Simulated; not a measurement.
# AlPO4As, PBE0: a self-consistent calculation at fixed positions

Program: an electronic-structure code (development build), plane waves with its own PAW datasets. The cell is a crystal's, with a point defect. It was generated, and needn't be a real material.

## Input

Lengths are in Å, energies in eV and positions fractional. Keys for the starting density, mixing and convergence are left out.

```yaml
crystal:
  lattice:
    - [-2.800674, 2.691804, 3.593818]
    - [2.83751, -2.728106, 3.647563]
    - [2.765344, 2.692776, -3.620494]
  atoms:
    - { symbol: Al, position: [0.002274, 0.011664, 0.007776] }
    - { symbol: P, position: [0.255405, 0.738079, 0.490363] }
    - { symbol: O, position: [0.372719, 0.395849, 0.509293] }
    - { symbol: O, position: [0.603953, 0.101595, 0.972183] }
    - { symbol: O, position: [0.89402, 0.875945, 0.510501] }
    - { symbol: O, position: [0.143287, 0.648841, 0.044838] }
    - { symbol: As, position: [0.497855, 0.477931, 0.094479] }
kpoints:
  mp_grid: { grid: [3, 2, 3], shift: [0, 0, 0] }
magnetization:
  spin_polarized: false
scf:
  occupations: { method: fermi_dirac }
hamiltonian:
  pseudopotentials: { kind: paw }
  xc: pbe0
basis:
  ecutwfc: 420
```

## Result

The hybrid ran on the mesh above. Its free energy and density were then corrected to a 4×4×5 mesh, by adding the change that a PBE run showed between the two meshes.

- Free energy: -8413.3812 eV per cell, -1201.9116 eV per atom (its zero depends on the PAW datasets)
- Valence electrons: 47
- k-points at the start of the run: 10
- Spin: not polarised

Electrons near each atom are the smooth valence density's integral over a sphere (radii in Å: Al 1.40, P 1.39, O 0.95, As 1.40). The spheres may overlap, only waves up to 11 Å⁻¹ are summed, and the values aren't ionic charges.

| Atom | Electrons |
|---|---|
| Al 1 | 1.77 |
| P 2 | 4.41 |
| O 3 | 5.51 |
| O 4 | 5.61 |
| O 5 | 5.56 |
| O 6 | 5.61 |
| As 7 | 13.75 |

Long-wave Fourier components of the smooth valence density, as its integral over the cell times exp(-iG·r), in electrons:

| h k l | d, Å | Re | Im |
|---|---|---|---|
| 0 1 0 | 4.452 | -10.3 | 2.56 |
| 1 0 -1 | 4.410 | -8.16 | -2.74 |
| 0 1 -1 | 4.341 | -7.77 | -11.7 |
| 1 0 0 | 4.300 | -11.4 | -4.32 |
| 1 -1 0 | 3.907 | 9.58 | -1.00 |
| 0 0 1 | 3.857 | 7.44 | -6.36 |
| 1 1 -1 | 3.620 | 5.33 | 7.34 |
| 1 -1 -1 | 2.801 | -6.75 | 2.93 |
| 1 -1 1 | 2.692 | -7.91 | -5.41 |
| 0 2 -1 | 2.674 | 7.10 | -9.29 |
| 1 1 -2 | 2.640 | 2.41 | 24.7 |
| 1 1 0 | 2.639 | 11.2 | 17.5 |
| 2 0 -1 | 2.637 | 8.84 | -11.0 |
| 1 -2 0 | 2.371 | -9.95 | 2.84 |

This state isn't known to be the ground state.
